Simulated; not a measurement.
# GeBi2O4Br, PBEsol: a self-consistent calculation at fixed positions

Program: an electronic-structure code (development build), plane waves with its own PAW datasets. The cell is a slab in vacuum. It was generated, and needn't be a real material.

## Input

Lengths are in Å, energies in eV and positions fractional. Keys for the starting density, mixing and convergence are left out.

```yaml
crystal:
  lattice:
    - [3.884902, 0.0, 0.0]
    - [0.2204, -9.492401, 0.0]
    - [0.0, 0.0, 19.90884598]
  atoms:
    - { symbol: Ge, position: [0.983131, 0.992243, 0.54970755] }
    - { symbol: Bi, position: [0.494682, 0.719811, 0.45087837] }
    - { symbol: Bi, position: [0.503321, 0.270266, 0.45149282] }
    - { symbol: O, position: [0.482158, 0.830616, 0.54811928] }
    - { symbol: O, position: [0.004146, 0.832461, 0.4519614] }
    - { symbol: O, position: [0.481736, 0.15213, 0.54691483] }
    - { symbol: O, position: [0.999593, 0.157744, 0.45029245] }
    - { symbol: Br, position: [0.986857, 0.489199, 0.54681704] }
kpoints:
  mp_grid: { grid: [5, 2, 1], shift: [0.0, 0.5, 0.0] }
magnetization:
  spin_polarized: false
scf:
  occupations: { method: fermi_dirac }
hamiltonian:
  pseudopotentials: { kind: paw }
  xc: pbesol
basis:
  ecutwfc: 420
efield:
  axis: 3
  dipole_correction: true
```

## Result

- Free energy: -33710.9501 eV per cell, -4213.8688 eV per atom (its zero depends on the PAW datasets)
- Energy extrapolated to zero smearing: -33710.8819 eV per cell
- Valence electrons: 75
- k-points at the start of the run: 5
- Spin: not polarised

Electrons near each atom are the smooth valence density's integral over a sphere (radii in Å: Ge 1.40, Bi 1.40, O 0.95, Br 1.40). The spheres may overlap, only waves up to 11 Å⁻¹ are summed, and the values aren't ionic charges.

| Atom | Electrons |
|---|---|
| Ge 1 | 12.16 |
| Bi 2 | 12.70 |
| Bi 3 | 12.69 |
| O 4 | 5.41 |
| O 5 | 5.54 |
| O 6 | 5.41 |
| O 7 | 5.54 |
| Br 8 | 5.92 |

Long-wave Fourier components of the smooth valence density, as its integral over the cell times exp(-iG·r), in electrons:

| h k l | d, Å | Re | Im |
|---|---|---|---|
| 0 0 1 | 19.909 | -70.6 | -2.61 |
| 0 0 2 | 9.954 | 58.3 | 4.65 |
| 0 1 0 | 9.492 | 14.8 | 0.59 |
| 0 1 1 | 8.568 | -14.3 | 2.75 |
| 0 1 -1 | 8.568 | -13.9 | -3.85 |
| 0 1 2 | 6.870 | 12.3 | -5.76 |
| 0 1 -2 | 6.870 | 11.5 | 6.64 |
| 0 0 3 | 6.636 | -40.7 | -5.72 |
| 0 1 3 | 5.439 | -9.04 | 8.08 |
| 0 1 -3 | 5.439 | -8.10 | -8.64 |
| 0 0 4 | 4.977 | 21.0 | 5.77 |
| 0 2 0 | 4.746 | -14.2 | -0.34 |
| 0 2 1 | 4.617 | 12.4 | 11.4 |
| 0 2 -1 | 4.617 | 14.3 | -10.8 |

This state isn't known to be the ground state.
